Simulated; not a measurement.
# Pt2Cu2AsSbS4, r2SCAN +U: a self-consistent calculation at fixed positions

Program: an electronic-structure code (development build), plane waves with its own PAW datasets. The cell is a crystal's, with a point defect. It was generated, and needn't be a real material.

## Input

Lengths are in Å, energies in eV and positions fractional. Keys for the starting density, mixing and convergence are left out.

```yaml
crystal:
  lattice:
    - [-5.813816, 0.007071, -0.150439]
    - [0.096557, -0.126961, 3.719838]
    - [0.038686, 7.904731, 1.591597]
  atoms:
    - { symbol: Pt, position: [0.744146, 0.867443, 0.35186], spin: 0.0 }
    - { symbol: Pt, position: [0.268386, 0.183229, 0.672299], spin: 0.0 }
    - { symbol: Cu, position: [0.760736, 0.591717, 0.876722], spin: 1.0 }
    - { symbol: Cu, position: [0.270111, 0.457719, 0.130531], spin: 1.0 }
    - { symbol: As, position: [0.151313, 0.877209, 0.47455], spin: 0.0 }
    - { symbol: Sb, position: [0.652642, 0.22169, 0.552632], spin: 0.0 }
    - { symbol: S, position: [0.343581, 0.61418, 0.834036], spin: 0.0 }
    - { symbol: S, position: [0.839183, 0.414255, 0.17301], spin: 0.0 }
    - { symbol: S, position: [0.326993, 0.909542, 0.219697], spin: 0.0 }
    - { symbol: S, position: [0.89422, 0.166352, 0.78787], spin: 0.0 }
kpoints:
  mp_grid: { grid: [3, 5, 3], shift: [0.0, 0.5, 0.0] }
magnetization:
  spin_polarized: true
scf:
  occupations: { method: fermi_dirac }
  lower_state_search: "off"
hamiltonian:
  pseudopotentials: { kind: paw }
  xc: r2scan
  hubbard:
    projectors: all-electron-ortho-atomic
    sites: [{ species: Cu, l: d, u: 7.08, j: 0.59 }]
total_charge: -1
basis:
  ecutwfc: 500
```

## Result

- Free energy: -53309.4712 eV per cell, -5330.9471 eV per atom (its zero depends on the PAW datasets)
- Energy extrapolated to zero smearing: -53309.4440 eV per cell
- Valence electrons: 129
- k-points at the start of the run: 23
- Spin: collinear, with every site's spin moment under 0.01 μB

Electrons near each atom are the smooth valence density's integral over a sphere (radii in Å: Pt 1.40, Cu 1.40, As 1.40, Sb 1.40, S 1.32). The spheres may overlap, only waves up to 11 Å⁻¹ are summed, and the values aren't ionic charges.

| Atom | Electrons |
|---|---|
| Pt 1 | 17.41 |
| Pt 2 | 17.73 |
| Cu 3 | 19.11 |
| Cu 4 | 19.37 |
| As 5 | 14.53 |
| Sb 6 | 13.67 |
| S 7 | 5.69 |
| S 8 | 5.54 |
| S 9 | 5.92 |
| S 10 | 5.87 |

Long-wave Fourier components of the smooth valence density, as its integral over the cell times exp(-iG·r), in electrons:

| h k l | d, Å | Re | Im |
|---|---|---|---|
| 0 0 1 | 7.954 | -11.5 | 2.75 |
| 1 0 0 | 5.808 | -1.56 | -1.41 |
| 1 0 -1 | 4.691 | 4.38 | 0.41 |
| 1 0 1 | 4.690 | -4.53 | -1.43 |
| 0 0 2 | 3.977 | -3.18 | -0.69 |
| 0 1 0 | 3.668 | -6.10 | -0.52 |
| 0 1 1 | 3.560 | -24.3 | 2.98 |
| 1 0 -2 | 3.282 | 42.9 | -4.64 |
| 1 0 2 | 3.281 | -39.6 | 10.9 |
| 1 -1 0 | 3.175 | 15.1 | -8.28 |
| 0 1 -1 | 3.141 | -48.0 | 5.90 |
| 1 -1 -1 | 3.105 | -15.5 | 8.39 |
| 1 1 0 | 3.032 | -8.29 | 5.64 |
| 1 1 1 | 2.970 | 8.88 | -9.28 |

This state isn't known to be the ground state.
